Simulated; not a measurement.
# SnMo2As2Se6, PBE: a self-consistent calculation at fixed positions

Program: an electronic-structure code (development build), plane waves with its own PAW datasets. The cell is a known structure type with other elements put in, then strained and with its atoms displaced. It was generated, and needn't be a real material.

## Input

Lengths are in Å, energies in eV and positions fractional. Keys for the starting density, mixing and convergence are left out.

```yaml
crystal:
  lattice:
    - [6.616364, 0.139788, 0.031947]
    - [-3.187122, 5.534542, -0.00292]
    - [0.034261, 0.016164, 7.134881]
  atoms:
    - { symbol: Sn, position: [0.997988, 0.017997, 0.974259] }
    - { symbol: Mo, position: [0.342129, 0.670819, 0.383471] }
    - { symbol: Mo, position: [0.665941, 0.378429, 0.630996] }
    - { symbol: As, position: [0.335335, 0.645144, 0.916915] }
    - { symbol: As, position: [0.676636, 0.345064, 0.04573] }
    - { symbol: Se, position: [0.199874, 0.346366, 0.767513] }
    - { symbol: Se, position: [0.604596, 0.853195, 0.779667] }
    - { symbol: Se, position: [0.112039, 0.804885, 0.73989] }
    - { symbol: Se, position: [0.784934, 0.641822, 0.247194] }
    - { symbol: Se, position: [0.309568, 0.129563, 0.223971] }
    - { symbol: Se, position: [0.873484, 0.198361, 0.22235] }
kpoints:
  mp_grid: { grid: [3, 3, 3], shift: [0.0, 0.0, 0.5] }
magnetization:
  spin_polarized: false
scf:
  occupations: { method: fermi_dirac }
  lower_state_search: "off"
hamiltonian:
  pseudopotentials: { kind: paw }
  xc: pbe
basis:
  ecutwfc: 420
```

## Result

- Free energy: -58448.5149 eV per cell, -5313.5014 eV per atom (its zero depends on the PAW datasets)
- Energy extrapolated to zero smearing: -58448.2498 eV per cell
- Valence electrons: 168
- k-points at the start of the run: 14
- Spin: not polarised

Electrons near each atom are the smooth valence density's integral over a sphere (radii in Å: Sn 1.40, Mo 1.40, As 1.40, Se 1.40). The spheres may overlap, only waves up to 11 Å⁻¹ are summed, and the values aren't ionic charges.

| Atom | Electrons |
|---|---|
| Sn 1 | 12.62 |
| Mo 2 | 12.04 |
| Mo 3 | 12.08 |
| As 4 | 15.37 |
| As 5 | 14.28 |
| Se 6 | 15.65 |
| Se 7 | 15.73 |
| Se 8 | 15.05 |
| Se 9 | 15.10 |
| Se 10 | 14.99 |
| Se 11 | 15.14 |

Long-wave Fourier components of the smooth valence density, as its integral over the cell times exp(-iG·r), in electrons:

| h k l | d, Å | Re | Im |
|---|---|---|---|
| 0 0 1 | 7.135 | 28.3 | 5.75 |
| 1 0 0 | 5.803 | -1.30 | -2.32 |
| 0 1 0 | 5.601 | -7.10 | 0.71 |
| 1 -1 0 | 5.590 | 4.22 | 2.00 |
| 1 0 1 | 4.525 | 25.4 | -0.92 |
| 1 0 -1 | 4.479 | -12.6 | 5.62 |
| 0 1 1 | 4.415 | -11.0 | -10.2 |
| 1 -1 1 | 4.413 | -9.65 | 3.53 |
| 0 1 -1 | 4.396 | 27.9 | -5.59 |
| 1 -1 -1 | 4.388 | 23.9 | 7.08 |
| 0 0 2 | 3.567 | -45.6 | 3.54 |
| 1 1 0 | 3.312 | 23.3 | -12.5 |
| 2 -1 0 | 3.306 | 27.6 | -10.1 |
| 1 -2 0 | 3.193 | 18.3 | 6.71 |

This state isn't known to be the ground state.
